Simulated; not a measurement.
# Ba4Bi4Zn2, a composed functional: a self-consistent calculation at fixed positions

Program: an electronic-structure code (development build), plane waves with its own PAW datasets. The cell is strained, with displaced atoms. It was generated, and needn't be a real material.

## Input

Lengths are in Å, energies in eV and positions fractional. Keys for the starting density, mixing and convergence are left out.

```yaml
crystal:
  lattice:
    - [-0.065186, 0.035574, 7.348054]
    - [7.230017, -3.313108, 3.589899]
    - [7.435617, 3.589404, -3.721622]
  atoms:
    - { symbol: Ba, position: [0.28833, 0.082029, 0.65155] }
    - { symbol: Ba, position: [0.702081, 0.926065, 0.358853] }
    - { symbol: Ba, position: [0.207266, 0.669791, 0.060292] }
    - { symbol: Ba, position: [0.792563, 0.351529, 0.93937] }
    - { symbol: Bi, position: [0.266839, 0.851306, 0.390529] }
    - { symbol: Bi, position: [0.706566, 0.171339, 0.583574] }
    - { symbol: Bi, position: [0.221871, 0.390529, 0.830389] }
    - { symbol: Bi, position: [0.793224, 0.592547, 0.177897] }
    - { symbol: Zn, position: [0.240872, 0.509958, 0.494826] }
    - { symbol: Zn, position: [0.727212, 0.498008, 0.486078] }
kpoints:
  mp_grid: { grid: [4, 3, 3], shift: [0.0, 0.0, 0.0] }
magnetization:
  spin_polarized: false
scf:
  occupations: { method: fermi_dirac }
  lower_state_search: "off"
hamiltonian:
  pseudopotentials: { kind: paw }
  xc: { exchange: r2scan, correlation: pbesol }
basis:
  ecutwfc: 500
```

## Result

- Free energy: -80271.9255 eV per cell, -8027.1926 eV per atom (its zero depends on the PAW datasets)
- Energy extrapolated to zero smearing: -80271.9143 eV per cell
- Valence electrons: 124
- k-points at the start of the run: 19
- Spin: not polarised

Electrons near each atom are the smooth valence density's integral over a sphere (radii in Å: Ba 1.40, Bi 1.40, Zn 1.40). The spheres may overlap, only waves up to 11 Å⁻¹ are summed, and the values aren't ionic charges.

| Atom | Electrons |
|---|---|
| Ba 1 | 7.37 |
| Ba 2 | 7.36 |
| Ba 3 | 7.35 |
| Ba 4 | 7.35 |
| Bi 5 | 12.99 |
| Bi 6 | 13.02 |
| Bi 7 | 12.98 |
| Bi 8 | 13.00 |
| Zn 9 | 11.09 |
| Zn 10 | 11.11 |

Long-wave Fourier components of the smooth valence density, as its integral over the cell times exp(-iG·r), in electrons:

| h k l | d, Å | Re | Im |
|---|---|---|---|
| 0 1 1 | 7.328 | 22.0 | 1.23 |
| 1 0 -1 | 6.616 | -0.95 | -0.11 |
| 1 1 0 | 6.521 | 0.63 | -0.47 |
| 0 0 1 | 6.365 | -26.2 | -3.04 |
| 0 1 0 | 6.175 | -23.5 | -1.34 |
| 1 0 0 | 5.070 | -0.12 | -0.81 |
| 1 1 -1 | 5.016 | 1.86 | 0.14 |
| 1 0 -2 | 4.220 | -20.5 | 2.61 |
| 1 1 1 | 4.201 | -22.5 | -2.80 |
| 1 -1 -1 | 4.138 | 21.7 | -1.59 |
| 1 -1 -2 | 4.102 | -4.29 | 0.09 |
| 0 1 2 | 4.069 | -16.9 | -2.44 |
| 1 2 0 | 4.063 | 18.5 | 1.50 |
| 1 2 1 | 4.034 | -0.14 | 1.08 |

This state isn't known to be the ground state.
